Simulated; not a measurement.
# I3Tb, a composed functional +U: a self-consistent calculation at fixed positions

Program: an electronic-structure code (development build), plane waves with its own PAW datasets. The cell is a crystal's, with a point defect. It was generated, and needn't be a real material.

## Input

Lengths are in Å, energies in eV and positions fractional. Keys for the starting density, mixing and convergence are left out.

```yaml
crystal:
  lattice:
    - [5.213857, -0.030986, -0.112007]
    - [-0.030986, 5.424499, -0.041249]
    - [-0.112007, -0.041249, 5.405175]
  symmetry: { detect: false, time_reversal: true }
  atoms:
    - { symbol: I, position: [0.033262, 0.524326, 0.522573] }
    - { symbol: I, position: [0.570648, 9.7e-05, 0.539855] }
    - { symbol: Tb, position: [0.482442, 0.457861, 0.985673] }
    - { symbol: I, position: [0.977783, 0.990837, 0.980185] }
kpoints:
  mp_grid: { grid: [4, 4, 4], shift: [0.5, 0.0, 0.5] }
magnetization:
  spin_polarized: false
scf:
  occupations: { method: fermi_dirac }
hamiltonian:
  pseudopotentials: { kind: paw }
  xc: { exchange: { rpw86: 0.53, slater: 0.47 }, correlation: lda }
  hubbard:
    projectors: all-electron-ortho-atomic
    sites: [{ species: Tb, l: f, u_eff: 4.14 }]
basis:
  ecutwfc: 420
```

## Result

- Free energy: -32413.1988 eV per cell, -8103.2997 eV per atom (its zero depends on the PAW datasets)
- Energy extrapolated to zero smearing: -32413.0932 eV per cell
- Valence electrons: 70
- k-points at the start of the run: 32
- Spin: not polarised

Electrons near each atom are the smooth valence density's integral over a sphere (radii in Å: I 1.40, Tb 1.40). The spheres may overlap, only waves up to 11 Å⁻¹ are summed, and the values aren't ionic charges.

| Atom | Electrons |
|---|---|
| I 1 | 15.11 |
| I 2 | 15.07 |
| Tb 3 | 16.60 |
| I 4 | 15.09 |

Eigenvalues of the Hubbard occupation matrices (for one spin):

- Tb 3 4f: 0.01 0.01 0.35 1.00 1.00 1.00 1.00

Long-wave Fourier components of the smooth valence density, as its integral over the cell times exp(-iG·r), in electrons:

| h k l | d, Å | Re | Im |
|---|---|---|---|
| 0 1 0 | 5.424 | -0.59 | -1.17 |
| 0 0 1 | 5.401 | 1.61 | 8.74 |
| 1 0 0 | 5.210 | -0.21 | 3.28 |
| 0 1 -1 | 3.857 | -0.76 | -6.26 |
| 1 0 -1 | 3.832 | -1.64 | -1.49 |
| 0 1 1 | 3.798 | -0.80 | -3.07 |
| 1 -1 0 | 3.780 | 2.30 | 4.76 |
| 1 1 0 | 3.735 | 2.11 | 16.6 |
| 1 0 1 | 3.673 | -3.49 | -3.08 |
| 1 1 -1 | 3.133 | 42.5 | -0.16 |
| 1 -1 -1 | 3.126 | 42.8 | -4.46 |
| 1 -1 1 | 3.069 | 40.0 | -7.29 |
| 1 1 1 | 3.014 | 36.8 | -2.97 |
| 0 2 0 | 2.712 | 36.4 | 3.72 |

This state isn't known to be the ground state.
